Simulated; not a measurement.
# Cs2Au2Te2, r2SCAN0: a self-consistent calculation at fixed positions

Program: an electronic-structure code (development build), plane waves with its own PAW datasets. The cell matches entry 1510107 of the Crystallography Open Database, at 1.015 times its volume per atom.

## Input

Lengths are in Å, energies in eV and positions fractional. Keys for the starting density, mixing and convergence are left out.

```yaml
crystal:
  lattice:
    - [6.242036, 0.0, 0.0]
    - [0.0, 5.353619, 0.0]
    - [0.0, 0.0, 7.207838]
  atoms:
    - { symbol: Cs, position: [0.25, 0.5, 0.7107] }
    - { symbol: Cs, position: [0.75, 0.5, 0.2893] }
    - { symbol: Au, position: [0.0, 0.0, 0.0] }
    - { symbol: Au, position: [0.5, 0.0, 0.0] }
    - { symbol: Te, position: [0.25, 0.0, 0.2907] }
    - { symbol: Te, position: [0.75, 0.0, 0.7093] }
kpoints:
  mp_grid: { grid: [2, 2, 2], shift: [0, 0, 0] }
magnetization:
  spin_polarized: false
scf:
  occupations: { method: fermi_dirac }
hamiltonian:
  pseudopotentials: { kind: paw }
  xc: r2scan0
basis:
  ecutwfc: 500
```

## Result

The hybrid ran on the mesh above. Its free energy and density were then corrected to a 3×4×3 mesh, by adding the change that an r2SCAN run showed between the two meshes.

- Free energy: -51688.3953 eV per cell, -8614.7326 eV per atom (its zero depends on the PAW datasets)
- Valence electrons: 88
- k-points at the start of the run: 8
- Spin: not polarised

Electrons near each atom are the smooth valence density's integral over a sphere (radii in Å: Cs 1.40, Au 1.40, Te 1.40). The spheres may overlap, only waves up to 11 Å⁻¹ are summed, and the values aren't ionic charges.

| Atom | Electrons |
|---|---|
| Cs 1 | 6.68 |
| Cs 2 | 6.68 |
| Au 3 | 17.91 |
| Au 4 | 17.91 |
| Te 5 | 14.19 |
| Te 6 | 14.19 |

Long-wave Fourier components of the smooth valence density, as its integral over the cell times exp(-iG·r), in electrons:

| h k l | d, Å | Re | Im |
|---|---|---|---|
| 0 0 1 | 7.208 | 24.0 | 0.00 |
| 0 1 0 | 5.354 | 46.9 | 0.00 |
| 1 0 1 | 4.719 | -13.9 | 0.00 |
| 1 0 -1 | 4.719 | 13.9 | 0.00 |
| 0 1 1 | 4.298 | 26.1 | 0.00 |
| 0 1 -1 | 4.298 | 26.1 | 0.00 |
| 0 0 2 | 3.604 | 0.72 | 0.00 |
| 1 1 1 | 3.540 | -28.3 | 0.00 |
| 1 1 -1 | 3.540 | 28.3 | 0.00 |
| 1 -1 1 | 3.540 | -28.3 | 0.00 |
| 1 -1 -1 | 3.540 | 28.3 | 0.00 |
| 1 0 2 | 3.121 | 6.60 | 0.00 |
| 1 0 -2 | 3.121 | -6.60 | 0.00 |
| 2 0 0 | 3.121 | -1.61 | 0.00 |

This state isn't known to be the ground state.
